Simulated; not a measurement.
# Cr, r2SCAN: a self-consistent calculation at fixed positions

Program: an electronic-structure code (development build), plane waves with its own PAW datasets. The system is an isolated atom, molecule or cluster in a periodic box.

## Input

Lengths are in Å, energies in eV and positions fractional. Keys for the starting density, mixing and convergence are left out.

```yaml
crystal:
  lattice:
    - [8.334809, 0.0, 0.0]
    - [0.0, 8.334809, 0.0]
    - [0.0, 0.0, 8.334809]
  atoms:
    - { symbol: Cr, position: [0.5, 0.5, 0.5], spin: 6.0 }
kpoints:
  mp_grid: { grid: [1, 1, 1], shift: [0.0, 0.0, 0.0] }
magnetization:
  spin_polarized: true
scf:
  occupations: { method: fermi_dirac }
hamiltonian:
  pseudopotentials: { kind: paw }
  xc: r2scan
basis:
  ecutwfc: 500
```

## Result

- Free energy: -3379.2591 eV per cell, -3379.2591 eV per atom (its zero depends on the PAW datasets)
- Energy extrapolated to zero smearing: -3379.2591 eV per cell
- Valence electrons: 14
- k-points at the start of the run: 1
- Spin: collinear
- Total spin moment of the cell: about 6.0 μB

Electrons near each atom are the smooth valence density's integral over a sphere (radii in Å: Cr 1.40). The spheres may overlap, only waves up to 11 Å⁻¹ are summed, and the values aren't ionic charges. The spin moments are the program's own, from other spheres that don't overlap.

| Atom | Electrons | Spin moment, μB |
|---|---|---|
| Cr 1 | 12.79 | 5.98 |

Long-wave Fourier components of the smooth valence density, as its integral over the cell times exp(-iG·r), in electrons:

| h k l | d, Å | Re | Im |
|---|---|---|---|
| 0 0 1 | 8.335 | -13.1 | 0.00 |
| 0 1 0 | 8.335 | -13.1 | 0.00 |
| 1 0 0 | 8.335 | -13.1 | 0.00 |
| 0 1 1 | 5.894 | 12.4 | 0.00 |
| 0 1 -1 | 5.894 | 12.4 | 0.00 |
| 1 0 1 | 5.894 | 12.4 | 0.00 |
| 1 0 -1 | 5.894 | 12.4 | 0.00 |
| 1 1 0 | 5.894 | 12.4 | 0.00 |
| 1 -1 0 | 5.894 | 12.4 | 0.00 |
| 1 1 1 | 4.812 | -11.7 | 0.00 |
| 1 1 -1 | 4.812 | -11.7 | 0.00 |
| 1 -1 1 | 4.812 | -11.7 | 0.00 |
| 1 -1 -1 | 4.812 | -11.7 | 0.00 |
| 0 0 2 | 4.167 | 11.2 | 0.00 |

This state isn't known to be the ground state.
